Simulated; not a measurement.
# Zn2Al4O8, r2SCAN: a self-consistent calculation at fixed positions

Program: an electronic-structure code (development build), plane waves with its own PAW datasets. The cell matches entry 9006204 of the Crystallography Open Database, at 1.026 times its volume per atom.

## Input

Lengths are in Å, energies in eV and positions fractional. Keys for the starting density, mixing and convergence are left out.

```yaml
crystal:
  lattice:
    - [0.0, 4.07835908, 4.07835908]
    - [4.07835908, 0.0, 4.07835908]
    - [4.07835908, 4.07835908, 0.0]
  atoms:
    - { symbol: Zn, position: [0.125, 0.125, 0.125] }
    - { symbol: Zn, position: [0.875, 0.875, 0.875] }
    - { symbol: Al, position: [0.5, 0.5, 0.5] }
    - { symbol: Al, position: [0.0, 0.5, 0.5] }
    - { symbol: Al, position: [0.5, 0.5, 0.0] }
    - { symbol: Al, position: [0.5, 0.0, 0.5] }
    - { symbol: O, position: [0.2634, 0.2634, 0.2634] }
    - { symbol: O, position: [0.2902, 0.7366, 0.7366] }
    - { symbol: O, position: [0.2634, 0.2634, 0.7098] }
    - { symbol: O, position: [0.7366, 0.2902, 0.7366] }
    - { symbol: O, position: [0.7098, 0.2634, 0.2634] }
    - { symbol: O, position: [0.7366, 0.7366, 0.7366] }
    - { symbol: O, position: [0.2634, 0.7098, 0.2634] }
    - { symbol: O, position: [0.7366, 0.7366, 0.2902] }
kpoints:
  mp_grid: { grid: [4, 4, 4], shift: [0.0, 0.0, 0.0] }
magnetization:
  spin_polarized: false
scf:
  occupations: { method: fermi_dirac }
  lower_state_search: "off"
hamiltonian:
  pseudopotentials: { kind: paw }
  xc: r2scan
basis:
  ecutwfc: 500
```

## Result

- Free energy: -13381.3050 eV per cell, -955.8075 eV per atom (its zero depends on the PAW datasets)
- Energy extrapolated to zero smearing: -13381.3050 eV per cell
- Valence electrons: 84
- k-points at the start of the run: 8
- Spin: not polarised

Electrons near each atom are the smooth valence density's integral over a sphere (radii in Å: Zn 1.40, Al 1.40, O 0.95). The spheres may overlap, only waves up to 11 Å⁻¹ are summed, and the values aren't ionic charges.

| Atom | Electrons |
|---|---|
| Zn 1 | 11.89 |
| Zn 2 | 11.89 |
| Al 3 | 3.60 |
| Al 4 | 3.60 |
| Al 5 | 3.60 |
| Al 6 | 3.60 |
| O 7 | 5.88 |
| O 8 | 5.88 |
| O 9 | 5.88 |
| O 10 | 5.88 |
| O 11 | 5.88 |
| O 12 | 5.88 |
| O 13 | 5.88 |
| O 14 | 5.88 |

Long-wave Fourier components of the smooth valence density, as its integral over the cell times exp(-iG·r), in electrons:

| h k l | d, Å | Re | Im |
|---|---|---|---|
| 0 0 1 | 4.709 | 5.95 | 0.00 |
| 0 1 0 | 4.709 | 5.95 | 0.00 |
| 1 0 0 | 4.709 | 5.95 | 0.00 |
| 1 1 1 | 4.709 | -5.95 | 0.00 |
| 0 1 -1 | 2.884 | 17.5 | 0.00 |
| 1 0 -1 | 2.884 | 17.5 | 0.00 |
| 1 1 2 | 2.884 | -17.5 | 0.00 |
| 1 2 1 | 2.884 | -17.5 | 0.00 |
| 1 -1 0 | 2.884 | 17.5 | 0.00 |
| 2 1 1 | 2.884 | -17.5 | 0.00 |
| 0 1 2 | 2.459 | -9.49 | 0.00 |
| 0 2 1 | 2.459 | -9.49 | 0.00 |
| 1 0 2 | 2.459 | -9.49 | 0.00 |
| 1 1 -1 | 2.459 | 9.49 | 0.00 |

This state isn't known to be the ground state.
